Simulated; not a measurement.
# Tl8O4Cl4, PBEsol: a self-consistent calculation at fixed positions

Program: an electronic-structure code (development build), plane waves with its own PAW datasets. The cell is a known structure type with other elements put in, at an estimated volume. It was generated, and needn't be a real material.

## Input

Lengths are in Å, energies in eV and positions fractional. Keys for the starting density, mixing and convergence are left out.

```yaml
crystal:
  lattice:
    - [0.0, 5.996936, 0.0]
    - [6.070577, -2.998468, 0.0]
    - [2.584046, 0.0, -9.261264]
  atoms:
    - { symbol: Tl, position: [0.5, 0.5, 0.0] }
    - { symbol: Tl, position: [0.0, 0.5, 0.5] }
    - { symbol: Tl, position: [0.5908, 0.0, 0.75] }
    - { symbol: Tl, position: [0.4092, 0.0, 0.25] }
    - { symbol: Tl, position: [0.1455, 0.9024, 0.8964] }
    - { symbol: Tl, position: [0.2431, 0.0976, 0.6036] }
    - { symbol: Tl, position: [0.8545, 0.0976, 0.1036] }
    - { symbol: Tl, position: [0.7569, 0.9024, 0.3964] }
    - { symbol: O, position: [0.255, 0.1586, 0.0609] }
    - { symbol: O, position: [0.0964, 0.8414, 0.4391] }
    - { symbol: O, position: [0.745, 0.8414, 0.9391] }
    - { symbol: O, position: [0.9036, 0.1586, 0.5609] }
    - { symbol: Cl, position: [0.4875, 0.3884, 0.3553] }
    - { symbol: Cl, position: [0.0991, 0.6116, 0.1447] }
    - { symbol: Cl, position: [0.5125, 0.6116, 0.6447] }
    - { symbol: Cl, position: [0.9009, 0.3884, 0.8553] }
kpoints:
  mp_grid: { grid: [4, 3, 2], shift: [0.0, 0.0, 0.0] }
magnetization:
  spin_polarized: false
scf:
  occupations: { method: fermi_dirac }
  lower_state_search: "off"
hamiltonian:
  pseudopotentials: { kind: paw }
  xc: pbesol
basis:
  ecutwfc: 420
```

## Result

- Free energy: -96847.8823 eV per cell, -6052.9926 eV per atom (its zero depends on the PAW datasets)
- Energy extrapolated to zero smearing: -96847.8051 eV per cell
- Valence electrons: 156
- k-points at the start of the run: 14
- Spin: not polarised

Electrons near each atom are the smooth valence density's integral over a sphere (radii in Å: Tl 1.40, O 0.95, Cl 1.28). The spheres may overlap, only waves up to 11 Å⁻¹ are summed, and the values aren't ionic charges.

| Atom | Electrons |
|---|---|
| Tl 1 | 11.36 |
| Tl 2 | 11.36 |
| Tl 3 | 11.42 |
| Tl 4 | 11.42 |
| Tl 5 | 11.42 |
| Tl 6 | 11.42 |
| Tl 7 | 11.42 |
| Tl 8 | 11.42 |
| O 9 | 5.59 |
| O 10 | 5.59 |
| O 11 | 5.59 |
| O 12 | 5.59 |
| Cl 13 | 6.19 |
| Cl 14 | 6.19 |
| Cl 15 | 6.19 |
| Cl 16 | 6.19 |

Long-wave Fourier components of the smooth valence density, as its integral over the cell times exp(-iG·r), in electrons:

| h k l | d, Å | Re | Im |
|---|---|---|---|
| 0 1 0 | 5.847 | 29.5 | 0.00 |
| 1 0 0 | 5.336 | 2.62 | 0.00 |
| 1 -1 0 | 5.336 | 2.62 | 0.00 |
| 1 0 1 | 4.890 | -8.20 | 0.00 |
| 1 -1 -1 | 4.890 | 8.20 | 0.00 |
| 0 0 2 | 4.631 | 20.1 | 0.00 |
| 1 0 -1 | 4.396 | -5.95 | 0.00 |
| 1 -1 1 | 4.396 | 5.95 | 0.00 |
| 0 1 2 | 4.224 | -36.7 | 0.00 |
| 1 0 2 | 3.731 | 12.4 | 0.00 |
| 1 -1 -2 | 3.731 | 12.4 | 0.00 |
| 1 1 1 | 3.326 | 25.6 | 0.00 |
| 1 -2 -1 | 3.326 | -25.6 | 0.00 |
| 1 0 -2 | 3.303 | 30.8 | 0.00 |

This state isn't known to be the ground state.
